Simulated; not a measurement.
# Br8Sb4, PBE: a self-consistent calculation at fixed positions

Program: an electronic-structure code (development build), plane waves with its own PAW datasets. The cell is disordered. It was generated, and needn't be a real material.

## Input

Lengths are in Å, energies in eV and positions fractional. Keys for the starting density, mixing and convergence are left out.

```yaml
crystal:
  lattice:
    - [6.92487, 0.669197, -0.988213]
    - [-0.695639, 8.624517, 0.060957]
    - [-0.061766, 1.082962, 6.924501]
  atoms:
    - { symbol: Br, position: [0.311112, 0.049716, 0.546046] }
    - { symbol: Br, position: [0.312411, 0.403051, 0.328103] }
    - { symbol: Br, position: [0.759433, 0.548319, 0.172857] }
    - { symbol: Br, position: [0.355909, 0.90694, 0.001691] }
    - { symbol: Br, position: [0.51632, 0.665783, 0.751995] }
    - { symbol: Br, position: [0.057995, 0.569249, 0.84731] }
    - { symbol: Br, position: [0.846129, 0.880215, 0.917385] }
    - { symbol: Br, position: [0.516008, 0.250266, 0.018695] }
    - { symbol: Sb, position: [0.996462, 0.206712, 0.071851] }
    - { symbol: Sb, position: [0.114079, 0.736651, 0.394147] }
    - { symbol: Sb, position: [0.75591, 0.007658, 0.435647] }
    - { symbol: Sb, position: [0.730587, 0.357217, 0.622205] }
kpoints:
  mp_grid: { grid: [3, 2, 3], shift: [0.5, 0.5, 0.5] }
magnetization:
  spin_polarized: false
scf:
  occupations: { method: fermi_dirac }
  lower_state_search: "off"
hamiltonian:
  pseudopotentials: { kind: paw }
  xc: pbe
basis:
  ecutwfc: 420
```

## Result

- Free energy: -48201.0678 eV per cell, -4016.7556 eV per atom (its zero depends on the PAW datasets)
- Energy extrapolated to zero smearing: -48200.9385 eV per cell
- Valence electrons: 116
- k-points at the start of the run: 9
- Spin: not polarised

Electrons near each atom are the smooth valence density's integral over a sphere (radii in Å: Br 1.40, Sb 1.40). The spheres may overlap, only waves up to 11 Å⁻¹ are summed, and the values aren't ionic charges.

| Atom | Electrons |
|---|---|
| Br 1 | 5.90 |
| Br 2 | 5.91 |
| Br 3 | 5.88 |
| Br 4 | 5.85 |
| Br 5 | 5.87 |
| Br 6 | 5.89 |
| Br 7 | 5.88 |
| Br 8 | 5.88 |
| Sb 9 | 12.62 |
| Sb 10 | 12.56 |
| Sb 11 | 12.67 |
| Sb 12 | 12.61 |

Long-wave Fourier components of the smooth valence density, as its integral over the cell times exp(-iG·r), in electrons:

| h k l | d, Å | Re | Im |
|---|---|---|---|
| 0 1 0 | 8.533 | 3.48 | -4.96 |
| 1 0 0 | 6.960 | 11.1 | 12.0 |
| 0 0 1 | 6.851 | -5.22 | -5.63 |
| 0 1 1 | 5.833 | -3.31 | -12.7 |
| 1 1 0 | 5.494 | 13.6 | 4.26 |
| 1 -1 0 | 5.298 | -11.4 | -2.53 |
| 1 0 -1 | 5.256 | 11.9 | 5.40 |
| 0 1 -1 | 4.958 | -1.35 | -0.87 |
| 1 -1 -1 | 4.687 | 5.09 | 12.3 |
| 1 0 1 | 4.579 | -3.24 | -14.4 |
| 1 1 -1 | 4.290 | -19.5 | -18.5 |
| 1 1 1 | 4.282 | 0.47 | -16.4 |
| 0 2 0 | 4.266 | -4.35 | 2.40 |
| 0 2 1 | 3.924 | -15.6 | -2.87 |

This state isn't known to be the ground state.
